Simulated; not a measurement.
# Bi4Te2O6, r2SCAN: a self-consistent calculation at fixed positions

Program: an electronic-structure code (development build), plane waves with its own PAW datasets. The cell is a known structure type with other elements put in, then strained and with its atoms displaced. It was generated, and needn't be a real material.

## Input

Lengths are in Å, energies in eV and positions fractional. Keys for the starting density, mixing and convergence are left out.

```yaml
crystal:
  lattice:
    - [6.172829, -0.043958, 0.024333]
    - [-0.078029, 10.834197, 0.015247]
    - [0.015311, 0.005405, 3.854554]
  atoms:
    - { symbol: Bi, position: [0.200607, 0.564449, 0.968532] }
    - { symbol: Bi, position: [0.811376, 0.447855, 0.013213] }
    - { symbol: Bi, position: [0.79454, 0.052476, 0.985883] }
    - { symbol: Bi, position: [0.187914, 0.953612, 0.998066] }
    - { symbol: Te, position: [0.418954, 0.276249, 0.542939] }
    - { symbol: Te, position: [0.569342, 0.752227, 0.479165] }
    - { symbol: O, position: [0.488174, 0.124636, 0.884221] }
    - { symbol: O, position: [0.484168, 0.86931, 0.886936] }
    - { symbol: O, position: [0.518968, 0.6243, 0.898779] }
    - { symbol: O, position: [0.511289, 0.373891, 0.892268] }
    - { symbol: O, position: [0.739317, 0.247512, 0.436397] }
    - { symbol: O, position: [0.273914, 0.752765, 0.460368] }
kpoints:
  mp_grid: { grid: [3, 2, 5], shift: [0.5, 0.5, 0.0] }
magnetization:
  spin_polarized: false
scf:
  occupations: { method: fermi_dirac }
  lower_state_search: "off"
hamiltonian:
  pseudopotentials: { kind: paw }
  xc: r2scan
basis:
  ecutwfc: 500
```

## Result

- Free energy: -67031.7916 eV per cell, -5585.9826 eV per atom (its zero depends on the PAW datasets)
- Energy extrapolated to zero smearing: -67031.7321 eV per cell
- Valence electrons: 128
- k-points at the start of the run: 15
- Spin: not polarised

Electrons near each atom are the smooth valence density's integral over a sphere (radii in Å: Bi 1.40, Te 1.40, O 0.95). The spheres may overlap, only waves up to 11 Å⁻¹ are summed, and the values aren't ionic charges.

| Atom | Electrons |
|---|---|
| Bi 1 | 12.84 |
| Bi 2 | 12.80 |
| Bi 3 | 12.80 |
| Bi 4 | 12.80 |
| Te 5 | 14.38 |
| Te 6 | 14.30 |
| O 7 | 5.65 |
| O 8 | 5.69 |
| O 9 | 5.68 |
| O 10 | 5.88 |
| O 11 | 5.56 |
| O 12 | 5.73 |

Long-wave Fourier components of the smooth valence density, as its integral over the cell times exp(-iG·r), in electrons:

| h k l | d, Å | Re | Im |
|---|---|---|---|
| 0 1 0 | 10.833 | -1.65 | 0.81 |
| 1 0 0 | 6.172 | -30.9 | -0.62 |
| 0 2 0 | 5.417 | 0.23 | 2.44 |
| 1 -1 0 | 5.396 | -12.4 | 0.88 |
| 1 1 0 | 5.330 | 15.6 | -0.91 |
| 1 -2 0 | 4.101 | 31.3 | 4.09 |
| 1 2 0 | 4.043 | 32.6 | -1.94 |
| 0 0 1 | 3.854 | 23.3 | 13.1 |
| 0 1 1 | 3.635 | 4.41 | -0.47 |
| 0 1 -1 | 3.628 | -1.26 | 0.12 |
| 0 3 0 | 3.611 | 6.37 | -1.19 |
| 1 0 1 | 3.281 | 19.3 | -11.1 |
| 1 0 -1 | 3.258 | 10.9 | 13.0 |
| 0 2 1 | 3.145 | 53.2 | -1.87 |

This state isn't known to be the ground state.
